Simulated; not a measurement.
# Cu4Te5AsHf2, PBE: a self-consistent calculation at fixed positions

Program: an electronic-structure code (development build), plane waves with its own PAW datasets. The cell is a crystal's, with a point defect. It was generated, and needn't be a real material.

## Input

Lengths are in Å, energies in eV and positions fractional. Keys for the starting density, mixing and convergence are left out.

```yaml
crystal:
  lattice:
    - [0.003349, 4.091289, 0.00164]
    - [10.196059, -2.037307, 0.021422]
    - [0.892877, -0.002154, -7.211445]
  atoms:
    - { symbol: Cu, position: [0.963106, 0.910188, 0.170959] }
    - { symbol: Cu, position: [0.992126, 0.08765, 0.832788] }
    - { symbol: Te, position: [0.356273, 0.838565, 0.396768] }
    - { symbol: Te, position: [0.600704, 0.163488, 0.60711] }
    - { symbol: Te, position: [0.231628, 0.506872, 0.807268] }
    - { symbol: As, position: [0.746817, 0.501741, 0.208818] }
    - { symbol: Cu, position: [0.319556, 0.571997, 0.431138] }
    - { symbol: Cu, position: [0.690865, 0.444309, 0.571855] }
    - { symbol: Te, position: [0.90482, 0.822655, 0.809507] }
    - { symbol: Te, position: [0.111546, 0.153878, 0.142269] }
    - { symbol: Hf, position: [0.350991, 0.719455, 0.061376] }
    - { symbol: Hf, position: [0.634136, 0.296421, 0.934356] }
kpoints:
  mp_grid: { grid: [5, 2, 3], shift: [0.5, 0.5, 0.5] }
magnetization:
  spin_polarized: false
scf:
  occupations: { method: fermi_dirac, width: 0.0989 }
  lower_state_search: "off"
hamiltonian:
  pseudopotentials: { kind: paw }
  xc: pbe
basis:
  ecutwfc: 420
```

## Result

- Free energy: -97702.9199 eV per cell, -8141.9100 eV per atom (its zero depends on the PAW datasets)
- Energy extrapolated to zero smearing: -97702.8583 eV per cell
- Valence electrons: 223
- k-points at the start of the run: 15
- Spin: not polarised

Electrons near each atom are the smooth valence density's integral over a sphere (radii in Å: Cu 1.40, Te 1.40, As 1.40, Hf 1.40). The spheres may overlap, only waves up to 11 Å⁻¹ are summed, and the values aren't ionic charges.

| Atom | Electrons |
|---|---|
| Cu 1 | 18.62 |
| Cu 2 | 18.64 |
| Te 3 | 14.15 |
| Te 4 | 14.12 |
| Te 5 | 14.15 |
| As 6 | 13.89 |
| Cu 7 | 18.44 |
| Cu 8 | 18.44 |
| Te 9 | 14.15 |
| Te 10 | 14.32 |
| Hf 11 | 23.81 |
| Hf 12 | 23.85 |

Long-wave Fourier components of the smooth valence density, as its integral over the cell times exp(-iG·r), in electrons:

| h k l | d, Å | Re | Im |
|---|---|---|---|
| 0 1 0 | 10.123 | -12.9 | 4.37 |
| 0 0 1 | 7.213 | 29.0 | 3.13 |
| 0 1 1 | 6.241 | 54.6 | -5.26 |
| 0 1 -1 | 5.566 | -11.6 | -1.51 |
| 0 2 0 | 5.062 | 1.30 | -1.47 |
| 0 2 1 | 4.401 | -32.5 | -1.53 |
| 1 0 0 | 4.012 | -3.28 | 0.86 |
| 1 -1 0 | 4.009 | 2.05 | -4.71 |
| 0 2 -1 | 3.926 | -40.3 | 3.51 |
| 0 0 2 | 3.607 | 7.34 | -0.96 |
| 1 -1 -1 | 3.541 | 14.9 | 4.58 |
| 1 0 1 | 3.541 | 4.03 | 0.81 |
| 0 1 2 | 3.535 | -24.6 | -7.92 |
| 1 1 0 | 3.501 | 82.3 | 1.73 |

This state isn't known to be the ground state.
